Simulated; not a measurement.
# Ir4PrSm, PBE: a self-consistent calculation at fixed positions

Program: an electronic-structure code (development build), plane waves with its own PAW datasets. The cell is a crystal's, with a point defect. It was generated, and needn't be a real material.

## Input

Lengths are in Å, energies in eV and positions fractional. Keys for the starting density, mixing and convergence are left out.

```yaml
crystal:
  lattice:
    - [0.05228, 3.940081, 3.943439]
    - [3.91837, 0.090444, 3.905275]
    - [3.928392, 3.911939, 0.080422]
  atoms:
    - { symbol: Ir, position: [0.639092, 0.631557, 0.624867] }
    - { symbol: Ir, position: [0.11434, 0.610091, 0.610872] }
    - { symbol: Ir, position: [0.621129, 0.637267, 0.129679] }
    - { symbol: Ir, position: [0.631706, 0.140375, 0.565728] }
    - { symbol: Pr, position: [0.023785, 0.001695, 0.976625] }
    - { symbol: Sm, position: [0.239849, 0.25504, 0.263488] }
kpoints:
  mp_grid: { grid: [4, 4, 4], shift: [0.5, 0.5, 0.0] }
magnetization:
  spin_polarized: false
scf:
  occupations: { method: fermi_dirac }
  lower_state_search: "off"
hamiltonian:
  pseudopotentials: { kind: paw }
  xc: pbe
basis:
  ecutwfc: 420
```

## Result

- Free energy: -62919.4118 eV per cell, -10486.5686 eV per atom (its zero depends on the PAW datasets)
- Energy extrapolated to zero smearing: -62918.8678 eV per cell
- Valence electrons: 97
- k-points at the start of the run: 32
- Spin: not polarised

Electrons near each atom are the smooth valence density's integral over a sphere (radii in Å: Ir 1.40, Pr 1.40, Sm 1.40). The spheres may overlap, only waves up to 11 Å⁻¹ are summed, and the values aren't ionic charges.

| Atom | Electrons |
|---|---|
| Ir 1 | 15.97 |
| Ir 2 | 16.00 |
| Ir 3 | 15.97 |
| Ir 4 | 16.01 |
| Pr 5 | 10.49 |
| Sm 6 | 13.77 |

Long-wave Fourier components of the smooth valence density, as its integral over the cell times exp(-iG·r), in electrons:

| h k l | d, Å | Re | Im |
|---|---|---|---|
| 1 1 1 | 4.575 | -4.05 | -11.6 |
| 1 0 0 | 4.494 | -7.81 | 7.31 |
| 0 0 1 | 4.450 | -15.0 | 3.08 |
| 0 1 0 | 4.435 | -11.1 | 6.16 |
| 0 1 1 | 3.897 | -3.42 | 1.98 |
| 1 1 0 | 3.883 | -5.73 | -1.73 |
| 1 0 1 | 3.879 | -2.07 | 0.78 |
| 2 1 1 | 2.787 | 13.3 | -0.40 |
| 1 1 2 | 2.771 | 10.6 | 10.0 |
| 1 2 1 | 2.765 | 12.2 | 1.13 |
| 1 0 -1 | 2.736 | 11.4 | -4.96 |
| 1 -1 0 | 2.728 | 12.3 | 0.32 |
| 0 1 -1 | 2.703 | 13.2 | 3.83 |
| 2 1 2 | 2.373 | 11.7 | -19.9 |

This state isn't known to be the ground state.
